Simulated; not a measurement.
# Ba2YCu4O8, PBE +U: a self-consistent calculation at fixed positions

Program: an electronic-structure code (development build), plane waves with its own PAW datasets. The cell matches entry 1559344 of the Crystallography Open Database, at 1.042 times its volume per atom.

## Input

Lengths are in Å, energies in eV and positions fractional. Keys for the starting density, mixing and convergence are left out.

```yaml
crystal:
  lattice:
    - [-3.8873703, 0.0, 0.0]
    - [0.0, -1.9609218, 13.76396762]
    - [0.0, 1.9609218, 13.76396762]
  atoms:
    - { symbol: Ba, position: [0.5, 0.6367, 0.6367] }
    - { symbol: Ba, position: [0.5, 0.3633, 0.3633] }
    - { symbol: "Y", position: [0.5, 0.5, 0.5] }
    - { symbol: Cu, position: [0.0, 0.2123, 0.2123] }
    - { symbol: Cu, position: [0.0, 0.7877, 0.7877] }
    - { symbol: Cu, position: [0.0, 0.0613, 0.0613] }
    - { symbol: Cu, position: [0.0, 0.9387, 0.9387] }
    - { symbol: O, position: [0.0, 0.1447, 0.1447] }
    - { symbol: O, position: [0.0, 0.8553, 0.8553] }
    - { symbol: O, position: [0.5, 0.0526, 0.0526] }
    - { symbol: O, position: [0.5, 0.9474, 0.9474] }
    - { symbol: O, position: [0.0, 0.5537, 0.5537] }
    - { symbol: O, position: [0.0, 0.4463, 0.4463] }
    - { symbol: O, position: [0.0, 0.7194, 0.7194] }
    - { symbol: O, position: [0.0, 0.2806, 0.2806] }
kpoints:
  mp_grid: { grid: [5, 5, 5], shift: [0.0, 0.0, 0.0] }
magnetization:
  spin_polarized: true
scf:
  occupations: { method: gaussian, width: 0.0243 }
hamiltonian:
  pseudopotentials: { kind: paw }
  xc: pbe
  hubbard:
    projectors: all-electron-ortho-atomic
    sites: [{ species: Cu, l: d, u_eff: 1.59 }]
basis:
  ecutwfc: 420
```

## Result

- Free energy: -46791.5917 eV per cell, -3119.4394 eV per atom (its zero depends on the PAW datasets)
- Energy extrapolated to zero smearing: -46791.5911 eV per cell
- Valence electrons: 155
- k-points at the start of the run: 63 (the crystal's symmetry wasn't imposed)
- Spin: collinear
- Total spin moment of the cell: about -0.4 μB

Electrons near each atom are the smooth valence density's integral over a sphere (radii in Å: Ba 1.40, Y 1.40, Cu 1.40, O 0.95). The spheres may overlap, only waves up to 11 Å⁻¹ are summed, and the values aren't ionic charges. The spin moments are the program's own, from other spheres that don't overlap.

| Atom | Electrons | Spin moment, μB |
|---|---|---|
| Ba 1 | 7.38 | 0.00 |
| Ba 2 | 7.38 | 0.00 |
| Y 3 | 8.86 | 0.00 |
| Cu 4 | 19.26 | -0.12 |
| Cu 5 | 19.26 | -0.12 |
| Cu 6 | 19.04 | 0.02 |
| Cu 7 | 19.04 | -0.04 |
| O 8 | 5.62 | -0.02 |
| O 9 | 5.62 | -0.03 |
| O 10 | 5.66 | 0.01 |
| O 11 | 5.66 | -0.01 |
| O 12 | 5.66 | 0.00 |
| O 13 | 5.66 | -0.02 |
| O 14 | 5.61 | -0.02 |
| O 15 | 5.61 | -0.02 |

Long-wave Fourier components of the smooth valence density, as its integral over the cell times exp(-iG·r), in electrons:

| h k l | d, Å | Re | Im |
|---|---|---|---|
| 0 1 1 | 13.764 | 6.03 | 0.00 |
| 0 2 2 | 6.882 | 19.4 | 0.00 |
| 0 3 3 | 4.588 | -20.7 | 0.00 |
| 1 0 0 | 3.887 | 67.2 | 0.00 |
| 0 0 1 | 3.883 | 28.0 | 0.00 |
| 0 1 0 | 3.883 | 28.0 | 0.00 |
| 1 1 1 | 3.741 | -22.4 | 0.00 |
| 1 -1 -1 | 3.741 | -22.4 | 0.00 |
| 0 1 2 | 3.606 | -9.81 | 0.00 |
| 0 2 1 | 3.606 | -9.81 | 0.00 |
| 0 4 4 | 3.441 | -38.5 | 0.00 |
| 1 2 2 | 3.385 | 18.7 | 0.00 |
| 1 -2 -2 | 3.385 | 18.7 | 0.00 |
| 0 2 3 | 3.194 | 5.75 | 0.00 |

This state isn't known to be the ground state.
